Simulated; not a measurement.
# VF6Cs2Tl, PBE: a self-consistent calculation at fixed positions

Program: an electronic-structure code (development build), plane waves with its own PAW datasets. The cell is strained, with displaced atoms. It was generated, and needn't be a real material.

## Input

Lengths are in Å, energies in eV and positions fractional. Keys for the starting density, mixing and convergence are left out.

```yaml
crystal:
  lattice:
    - [-0.092465, 4.652796, 4.550984]
    - [4.585883, -0.008413, 4.466932]
    - [4.640405, 4.623265, -0.062935]
  atoms:
    - { symbol: V, position: [0.982122, 0.00791, 0.99748] }
    - { symbol: F, position: [0.781463, 0.194169, 0.221764] }
    - { symbol: F, position: [0.221164, 0.800498, 0.20417] }
    - { symbol: F, position: [0.218161, 0.790334, 0.793608] }
    - { symbol: F, position: [0.794848, 0.242414, 0.780276] }
    - { symbol: F, position: [0.213598, 0.201831, 0.787031] }
    - { symbol: F, position: [0.801197, 0.785166, 0.19986] }
    - { symbol: Cs, position: [0.25939, 0.255451, 0.243534] }
    - { symbol: Cs, position: [0.766908, 0.728251, 0.75145] }
    - { symbol: Tl, position: [0.475823, 0.523637, 0.492229] }
kpoints:
  mp_grid: { grid: [4, 4, 4], shift: [0.5, 0.5, 0.0] }
magnetization:
  spin_polarized: false
scf:
  occupations: { method: fermi_dirac }
  lower_state_search: "off"
hamiltonian:
  pseudopotentials: { kind: paw }
  xc: pbe
basis:
  ecutwfc: 420
```

## Result

- Free energy: -30557.2118 eV per cell, -3055.7212 eV per atom (its zero depends on the PAW datasets)
- Energy extrapolated to zero smearing: -30557.0237 eV per cell
- Valence electrons: 86
- k-points at the start of the run: 32
- Spin: not polarised

Electrons near each atom are the smooth valence density's integral over a sphere (radii in Å: V 1.40, F 0.96, Cs 1.40, Tl 1.40). The spheres may overlap, only waves up to 11 Å⁻¹ are summed, and the values aren't ionic charges.

| Atom | Electrons |
|---|---|
| V 1 | 13.14 |
| F 2 | 6.71 |
| F 3 | 6.69 |
| F 4 | 6.70 |
| F 5 | 6.72 |
| F 6 | 6.71 |
| F 7 | 6.74 |
| Cs 8 | 6.69 |
| Cs 9 | 6.69 |
| Tl 10 | 11.16 |

Long-wave Fourier components of the smooth valence density, as its integral over the cell times exp(-iG·r), in electrons:

| h k l | d, Å | Re | Im |
|---|---|---|---|
| 1 0 0 | 5.406 | 10.1 | -0.74 |
| 0 0 1 | 5.361 | 10.5 | -0.15 |
| 0 1 0 | 5.275 | 9.30 | 0.93 |
| 1 1 1 | 5.263 | 12.3 | -0.13 |
| 0 1 1 | 4.657 | 23.5 | -2.08 |
| 1 0 1 | 4.642 | 23.0 | 3.28 |
| 1 1 0 | 4.539 | 23.4 | -0.67 |
| 1 0 -1 | 3.304 | 14.6 | 0.10 |
| 1 -1 0 | 3.301 | 13.7 | 1.27 |
| 1 1 2 | 3.275 | 15.0 | 3.78 |
| 2 1 1 | 3.252 | 14.5 | 4.45 |
| 0 1 -1 | 3.238 | 14.1 | 1.25 |
| 1 2 1 | 3.200 | 14.5 | -4.50 |
| 1 -1 -1 | 2.834 | -1.20 | -0.72 |

This state isn't known to be the ground state.
